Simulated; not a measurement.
# IrGa, PBE0: a self-consistent calculation at fixed positions

Program: an electronic-structure code (development build), plane waves with its own PAW datasets. The cell matches entry 1523837 of the Crystallography Open Database, at 1.008 times its volume per atom.

## Input

Lengths are in Å, energies in eV and positions fractional. Keys for the starting density, mixing and convergence are left out.

```yaml
crystal:
  lattice:
    - [3.011442, 0.0, 0.0]
    - [0.0, 3.011442, 0.0]
    - [0.0, 0.0, 3.011442]
  atoms:
    - { symbol: Ir, position: [0.5, 0.5, 0.5] }
    - { symbol: Ga, position: [0.0, 0.0, 0.0] }
kpoints:
  mp_grid: { grid: [4, 4, 4], shift: [0, 0, 0] }
magnetization:
  spin_polarized: false
scf:
  occupations: { method: fermi_dirac, width: 0.087 }
hamiltonian:
  pseudopotentials: { kind: paw }
  xc: pbe0
basis:
  ecutwfc: 420
```

## Result

The hybrid ran on the mesh above. Its free energy and density were then corrected to a 6×6×6 mesh, by adding the change that a PBE run showed between the two meshes.

- Free energy: -15718.7717 eV per cell, -7859.3859 eV per atom (its zero depends on the PAW datasets)
- Valence electrons: 30
- k-points at the start of the run: 10
- Spin: not polarised

Electrons near each atom are the smooth valence density's integral over a sphere (radii in Å: Ir 1.40, Ga 1.40). The spheres may overlap, only waves up to 11 Å⁻¹ are summed, and the values aren't ionic charges.

| Atom | Electrons |
|---|---|
| Ir 1 | 16.27 |
| Ga 2 | 12.54 |

Long-wave Fourier components of the smooth valence density, as its integral over the cell times exp(-iG·r), in electrons:

| h k l | d, Å | Re | Im |
|---|---|---|---|
| 0 0 1 | 3.011 | -0.92 | 0.00 |
| 0 1 0 | 3.011 | -0.92 | 0.00 |
| 1 0 0 | 3.011 | -0.92 | 0.00 |
| 0 1 1 | 2.129 | 13.6 | 0.00 |
| 0 1 -1 | 2.129 | 13.6 | 0.00 |
| 1 0 1 | 2.129 | 13.6 | 0.00 |
| 1 0 -1 | 2.129 | 13.6 | 0.00 |
| 1 1 0 | 2.129 | 13.6 | 0.00 |
| 1 -1 0 | 2.129 | 13.6 | 0.00 |
| 1 1 1 | 1.739 | 1.94 | 0.00 |
| 1 1 -1 | 1.739 | 1.94 | 0.00 |
| 1 -1 1 | 1.739 | 1.94 | 0.00 |
| 1 -1 -1 | 1.739 | 1.94 | 0.00 |
| 0 0 2 | 1.506 | 8.30 | 0.00 |

This state isn't known to be the ground state.
